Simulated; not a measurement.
# Si4Hf4Pt3, PBE: a self-consistent calculation at fixed positions

Program: an electronic-structure code (development build), plane waves with its own PAW datasets. The cell is a crystal's, with a point defect. It was generated, and needn't be a real material.

## Input

Lengths are in Å, energies in eV and positions fractional. Keys for the starting density, mixing and convergence are left out.

```yaml
crystal:
  lattice:
    - [6.777234, 0.006706, 0.057731]
    - [0.003976, 3.858441, 0.007467]
    - [0.066167, 0.014434, 7.716046]
  atoms:
    - { symbol: Si, position: [0.766926, 0.248596, 0.632389] }
    - { symbol: Si, position: [0.733176, 0.74135, 0.123527] }
    - { symbol: Si, position: [0.29054, 0.243384, 0.884937] }
    - { symbol: Si, position: [0.244789, 0.755447, 0.374972] }
    - { symbol: Hf, position: [0.03052, 0.249572, 0.183213] }
    - { symbol: Hf, position: [0.476687, 0.71374, 0.673258] }
    - { symbol: Hf, position: [0.513619, 0.280408, 0.314853] }
    - { symbol: Hf, position: [0.979316, 0.75016, 0.82474] }
    - { symbol: Pt, position: [0.339541, 0.75433, 0.056801] }
    - { symbol: Pt, position: [0.637158, 0.280255, 0.940731] }
    - { symbol: Pt, position: [0.869617, 0.715803, 0.427443] }
kpoints:
  mp_grid: { grid: [3, 5, 3], shift: [0.5, 0.0, 0.5] }
magnetization:
  spin_polarized: false
scf:
  occupations: { method: fermi_dirac }
  lower_state_search: "off"
hamiltonian:
  pseudopotentials: { kind: paw }
  xc: pbe
basis:
  ecutwfc: 420
```

## Result

- Free energy: -103006.6427 eV per cell, -9364.2402 eV per atom (its zero depends on the PAW datasets)
- Energy extrapolated to zero smearing: -103006.5753 eV per cell
- Valence electrons: 174
- k-points at the start of the run: 23
- Spin: not polarised

Electrons near each atom are the smooth valence density's integral over a sphere (radii in Å: Si 1.40, Hf 1.40, Pt 1.40). The spheres may overlap, only waves up to 11 Å⁻¹ are summed, and the values aren't ionic charges.

| Atom | Electrons |
|---|---|
| Si 1 | 3.60 |
| Si 2 | 3.78 |
| Si 3 | 3.95 |
| Si 4 | 3.58 |
| Hf 5 | 23.91 |
| Hf 6 | 23.92 |
| Hf 7 | 23.96 |
| Hf 8 | 23.82 |
| Pt 9 | 17.30 |
| Pt 10 | 17.26 |
| Pt 11 | 17.09 |

Long-wave Fourier components of the smooth valence density, as its integral over the cell times exp(-iG·r), in electrons:

| h k l | d, Å | Re | Im |
|---|---|---|---|
| 0 0 1 | 7.715 | 16.3 | -8.39 |
| 1 0 0 | 6.777 | -9.06 | 7.55 |
| 1 0 1 | 5.135 | 5.26 | -15.5 |
| 1 0 -1 | 5.049 | 16.9 | -5.87 |
| 0 1 0 | 3.858 | -13.2 | 12.8 |
| 0 0 2 | 3.858 | -22.4 | 10.1 |
| 0 1 1 | 3.456 | -45.2 | -11.0 |
| 0 1 -1 | 3.446 | 52.9 | -10.5 |
| 2 0 0 | 3.388 | 58.2 | 11.6 |
| 1 0 2 | 3.377 | -27.2 | 13.4 |
| 1 1 0 | 3.356 | 16.0 | 5.99 |
| 1 -1 0 | 3.350 | -1.29 | -13.5 |
| 1 0 -2 | 3.328 | 16.5 | -2.47 |
| 2 0 1 | 3.122 | -11.5 | -11.8 |

This state isn't known to be the ground state.
